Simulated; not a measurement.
# Cu4Sn4, r2SCAN: a self-consistent calculation at fixed positions

Program: an electronic-structure code (development build), plane waves with its own PAW datasets. The cell is strained, with displaced atoms. It was generated, and needn't be a real material.

## Input

Lengths are in Å, energies in eV and positions fractional. Keys for the starting density, mixing and convergence are left out.

```yaml
crystal:
  lattice:
    - [4.134791, 0.024685, -5.088863]
    - [-2.078174, 3.64409, -0.026491]
    - [4.120323, -0.05793, 5.076944]
  atoms:
    - { symbol: Cu, position: [0.994335, 0.92502, 0.013242] }
    - { symbol: Cu, position: [0.492451, 0.988949, 0.50841] }
    - { symbol: Cu, position: [0.238529, 0.061437, 0.783865] }
    - { symbol: Cu, position: [0.79779, 0.088136, 0.324479] }
    - { symbol: Sn, position: [0.021433, 0.683002, 0.301442] }
    - { symbol: Sn, position: [0.55662, 0.648931, 0.805857] }
    - { symbol: Sn, position: [0.501601, 0.338559, 0.204014] }
    - { symbol: Sn, position: [0.920212, 0.346937, 0.737276] }
kpoints:
  mp_grid: { grid: [3, 5, 3], shift: [0.5, 0.0, 0.0] }
magnetization:
  spin_polarized: false
scf:
  occupations: { method: fermi_dirac }
  lower_state_search: "off"
hamiltonian:
  pseudopotentials: { kind: paw }
  xc: r2scan
basis:
  ecutwfc: 500
```

## Result

- Free energy: -50678.0992 eV per cell, -6334.7624 eV per atom (its zero depends on the PAW datasets)
- Energy extrapolated to zero smearing: -50678.0663 eV per cell
- Valence electrons: 132
- k-points at the start of the run: 23
- Spin: not polarised

Electrons near each atom are the smooth valence density's integral over a sphere (radii in Å: Cu 1.40, Sn 1.40). The spheres may overlap, only waves up to 11 Å⁻¹ are summed, and the values aren't ionic charges.

| Atom | Electrons |
|---|---|
| Cu 1 | 18.91 |
| Cu 2 | 18.64 |
| Cu 3 | 18.62 |
| Cu 4 | 18.92 |
| Sn 5 | 12.36 |
| Sn 6 | 12.28 |
| Sn 7 | 12.28 |
| Sn 8 | 12.44 |

Long-wave Fourier components of the smooth valence density, as its integral over the cell times exp(-iG·r), in electrons:

| h k l | d, Å | Re | Im |
|---|---|---|---|
| 1 0 0 | 5.880 | 5.67 | 7.35 |
| 0 0 1 | 5.822 | -1.53 | 1.30 |
| 1 0 -1 | 5.082 | -0.04 | -2.67 |
| 0 1 -1 | 3.895 | -6.57 | 7.16 |
| 1 -1 0 | 3.860 | 0.91 | -12.2 |
| 0 1 0 | 3.635 | 37.8 | -5.51 |
| 1 -1 1 | 3.602 | 41.9 | -7.81 |
| 1 0 1 | 3.577 | 40.1 | -12.6 |
| 2 0 -1 | 3.075 | -1.32 | 2.75 |
| 1 0 -2 | 3.050 | 1.24 | -6.87 |
| 1 1 -1 | 2.980 | -27.9 | 15.8 |
| 0 1 -2 | 2.946 | 25.6 | 8.61 |
| 2 0 0 | 2.940 | 28.6 | 7.76 |
| 1 -1 -1 | 2.934 | 31.8 | -20.9 |

This state isn't known to be the ground state.
